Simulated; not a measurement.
# V2F6K2, PBE +U: a self-consistent calculation at fixed positions

Program: an electronic-structure code (development build), plane waves with its own PAW datasets. The cell is a known structure type with other elements put in, at an estimated volume. It was generated, and needn't be a real material.

## Input

Lengths are in Å, energies in eV and positions fractional. Keys for the starting density, mixing and convergence are left out.

```yaml
crystal:
  lattice:
    - [4.24667501, 0.0, 0.0]
    - [0.0, 4.24667501, 0.0]
    - [0.0, 0.0, 8.49335002]
  atoms:
    - { symbol: V, position: [0.0, 0.0, 0.0], spin: 3.0 }
    - { symbol: V, position: [0.0, 0.0, 0.5], spin: -3.0 }
    - { symbol: F, position: [0.5, 0.0, 0.0] }
    - { symbol: F, position: [0.5, 0.0, 0.5] }
    - { symbol: F, position: [0.0, 0.5, 0.0] }
    - { symbol: F, position: [0.0, 0.5, 0.5] }
    - { symbol: F, position: [0.0, 0.0, 0.25] }
    - { symbol: F, position: [0.0, 0.0, 0.75] }
    - { symbol: K, position: [0.5, 0.5, 0.25] }
    - { symbol: K, position: [0.5, 0.5, 0.75] }
kpoints:
  mp_grid: { grid: [4, 4, 2], shift: [0.0, 0.0, 0.5] }
magnetization:
  spin_polarized: true
scf:
  occupations: { method: fermi_dirac }
hamiltonian:
  pseudopotentials: { kind: paw }
  xc: pbe
  hubbard:
    projectors: all-electron-ortho-atomic
    sites: [{ species: V, l: d, u_eff: 5.43 }]
basis:
  ecutwfc: 420
```

## Result

- Free energy: -13757.6830 eV per cell, -1375.7683 eV per atom (its zero depends on the PAW datasets)
- Energy extrapolated to zero smearing: -13757.6830 eV per cell
- Valence electrons: 86
- k-points at the start of the run: 6
- Spin: collinear
- Total spin moment of the cell: about 0.0 μB

Electrons near each atom are the smooth valence density's integral over a sphere (radii in Å: V 1.40, F 0.96, K 1.40). The spheres may overlap, only waves up to 11 Å⁻¹ are summed, and the values aren't ionic charges. The spin moments are the program's own, from other spheres that don't overlap.

| Atom | Electrons | Spin moment, μB |
|---|---|---|
| V 1 | 12.03 | 2.31 |
| V 2 | 12.03 | -2.31 |
| F 3 | 6.73 | 0.01 |
| F 4 | 6.73 | -0.01 |
| F 5 | 6.73 | 0.01 |
| F 6 | 6.73 | -0.01 |
| F 7 | 6.73 | 0.00 |
| F 8 | 6.73 | 0.00 |
| K 9 | 7.80 | 0.00 |
| K 10 | 7.80 | 0.00 |

Long-wave Fourier components of the smooth valence density, as its integral over the cell times exp(-iG·r), in electrons:

| h k l | d, Å | Re | Im |
|---|---|---|---|
| 0 0 2 | 4.247 | 19.8 | 0.00 |
| 0 1 0 | 4.247 | 19.8 | 0.00 |
| 1 0 0 | 4.247 | 19.8 | 0.00 |
| 0 1 2 | 3.003 | 15.7 | 0.00 |
| 0 1 -2 | 3.003 | 15.7 | 0.00 |
| 1 0 2 | 3.003 | 15.7 | 0.00 |
| 1 0 -2 | 3.003 | 15.7 | 0.00 |
| 1 1 0 | 3.003 | 15.7 | 0.00 |
| 1 -1 0 | 3.003 | 15.7 | 0.00 |
| 1 1 2 | 2.452 | -22.8 | 0.00 |
| 1 1 -2 | 2.452 | -22.8 | 0.00 |
| 1 -1 2 | 2.452 | -22.8 | 0.00 |
| 1 -1 -2 | 2.452 | -22.8 | 0.00 |
| 0 0 4 | 2.123 | 44.6 | 0.00 |

This state isn't known to be the ground state.
